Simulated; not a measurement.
# Cr2F6, r2SCAN: a self-consistent calculation at fixed positions

Program: an electronic-structure code (development build), plane waves with its own PAW datasets. The cell matches entry 2102654 of the Crystallography Open Database, at 1.000 times its volume per atom.

## Input

Lengths are in Å, energies in eV and positions fractional. Keys for the starting density, mixing and convergence are left out.

```yaml
crystal:
  lattice:
    - [2.42985818, 1.4028802, 4.41134795]
    - [-2.42985818, 1.4028802, 4.41134795]
    - [0.0, -2.80576039, 4.41134795]
  atoms:
    - { symbol: Cr, position: [0.0, 0.0, 0.0], spin: 3.0 }
    - { symbol: Cr, position: [0.5, 0.5, 0.5], spin: -3.0 }
    - { symbol: F, position: [0.8838, 0.6162, 0.25] }
    - { symbol: F, position: [0.25, 0.8838, 0.6162] }
    - { symbol: F, position: [0.6162, 0.25, 0.8838] }
    - { symbol: F, position: [0.1162, 0.3838, 0.75] }
    - { symbol: F, position: [0.75, 0.1162, 0.3838] }
    - { symbol: F, position: [0.3838, 0.75, 0.1162] }
kpoints:
  mp_grid: { grid: [5, 5, 5], shift: [0.5, 0.5, 0.5] }
magnetization:
  spin_polarized: true
scf:
  occupations: { method: fermi_dirac, width: 0.012 }
hamiltonian:
  pseudopotentials: { kind: paw }
  xc: r2scan
basis:
  ecutwfc: 500
```

## Result

- Free energy: -11631.3884 eV per cell, -1453.9235 eV per atom (its zero depends on the PAW datasets)
- Energy extrapolated to zero smearing: -11631.3884 eV per cell
- Valence electrons: 70
- k-points at the start of the run: 23
- Spin: collinear
- Total spin moment of the cell: about 0.0 μB

Electrons near each atom are the smooth valence density's integral over a sphere (radii in Å: Cr 1.40, F 0.96). The spheres may overlap, only waves up to 11 Å⁻¹ are summed, and the values aren't ionic charges. The spin moments are the program's own, from other spheres that don't overlap.

| Atom | Electrons | Spin moment, μB |
|---|---|---|
| Cr 1 | 14.30 | 2.36 |
| Cr 2 | 14.30 | -2.36 |
| F 3 | 6.79 | 0.00 |
| F 4 | 6.79 | 0.00 |
| F 5 | 6.79 | 0.00 |
| F 6 | 6.79 | 0.00 |
| F 7 | 6.79 | 0.00 |
| F 8 | 6.79 | 0.00 |

Long-wave Fourier components of the smooth valence density, as its integral over the cell times exp(-iG·r), in electrons:

| h k l | d, Å | Re | Im |
|---|---|---|---|
| 1 0 1 | 3.551 | 24.0 | 0.00 |
| 1 1 0 | 3.551 | 24.0 | 0.00 |
| 0 1 1 | 3.551 | 24.0 | 0.00 |
| 1 2 1 | 2.601 | 13.3 | 0.00 |
| 2 1 1 | 2.601 | 13.3 | 0.00 |
| 1 1 2 | 2.601 | 13.3 | 0.00 |
| 1 -1 0 | 2.430 | 2.07 | 0.00 |
| 0 1 -1 | 2.430 | 2.07 | 0.00 |
| 1 0 -1 | 2.430 | 2.07 | 0.00 |
| 2 2 2 | 2.206 | -11.9 | 0.00 |
| 2 0 1 | 2.128 | 21.2 | 0.00 |
| 2 1 0 | 2.128 | -21.2 | 0.00 |
| 0 2 1 | 2.128 | -21.2 | 0.00 |
| 1 0 2 | 2.128 | -21.2 | 0.00 |

This state isn't known to be the ground state.
